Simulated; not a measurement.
# H2F4Ta2, PBE: a self-consistent calculation at fixed positions

Program: an electronic-structure code (development build), plane waves with its own PAW datasets. The cell is a known structure type with other elements put in, then strained and with its atoms displaced. It was generated, and needn't be a real material.

## Input

Lengths are in Å, energies in eV and positions fractional. Keys for the starting density, mixing and convergence are left out.

```yaml
crystal:
  lattice:
    - [5.153836, 0.015661, -0.038459]
    - [0.013577, 4.428573, 0.050344]
    - [-0.023909, 0.036102, 3.133228]
  atoms:
    - { symbol: H, position: [0.522314, 0.217587, 0.974827] }
    - { symbol: H, position: [0.041792, 0.787674, 0.478532] }
    - { symbol: F, position: [0.642438, 0.029008, 0.009091] }
    - { symbol: F, position: [0.118465, 0.970578, 0.476048] }
    - { symbol: F, position: [0.338742, 0.468352, 0.997041] }
    - { symbol: F, position: [0.867058, 0.551742, 0.497397] }
    - { symbol: Ta, position: [0.017371, 0.264102, 0.029853] }
    - { symbol: Ta, position: [0.503648, 0.735831, 0.495364] }
kpoints:
  mp_grid: { grid: [4, 4, 6], shift: [0.5, 0.5, 0.5] }
magnetization:
  spin_polarized: false
scf:
  occupations: { method: fermi_dirac, width: 0.0205 }
  lower_state_search: "off"
hamiltonian:
  pseudopotentials: { kind: paw }
  xc: pbe
basis:
  ecutwfc: 420
```

## Result

- Free energy: -23115.9396 eV per cell, -2889.4924 eV per atom (its zero depends on the PAW datasets)
- Energy extrapolated to zero smearing: -23115.9347 eV per cell
- Valence electrons: 56
- k-points at the start of the run: 48
- Spin: not polarised

Electrons near each atom are the smooth valence density's integral over a sphere (radii in Å: H 0.66, F 0.96, Ta 1.40). The spheres may overlap, only waves up to 11 Å⁻¹ are summed, and the values aren't ionic charges.

| Atom | Electrons |
|---|---|
| H 1 | 0.87 |
| H 2 | 1.32 |
| F 3 | 6.91 |
| F 4 | 7.04 |
| F 5 | 6.90 |
| F 6 | 6.86 |
| Ta 7 | 11.87 |
| Ta 8 | 11.57 |

Long-wave Fourier components of the smooth valence density, as its integral over the cell times exp(-iG·r), in electrons:

| h k l | d, Å | Re | Im |
|---|---|---|---|
| 1 0 0 | 5.153 | 1.44 | -1.00 |
| 0 1 0 | 4.428 | -1.21 | 0.68 |
| 1 1 0 | 3.369 | -1.61 | -9.33 |
| 1 -1 0 | 3.348 | 1.49 | 11.8 |
| 0 0 1 | 3.132 | -0.09 | -2.58 |
| 1 0 -1 | 2.695 | -1.85 | 0.20 |
| 1 0 1 | 2.659 | -2.56 | -2.84 |
| 0 1 1 | 2.585 | -0.67 | -16.7 |
| 2 0 0 | 2.577 | 8.37 | -2.16 |
| 0 1 -1 | 2.530 | 0.50 | -14.6 |
| 1 -1 -1 | 2.319 | -2.20 | 14.1 |
| 1 1 1 | 2.303 | -2.96 | 12.6 |
| 1 1 -1 | 2.285 | -0.47 | 12.9 |
| 1 -1 1 | 2.257 | -1.17 | 13.5 |

This state isn't known to be the ground state.
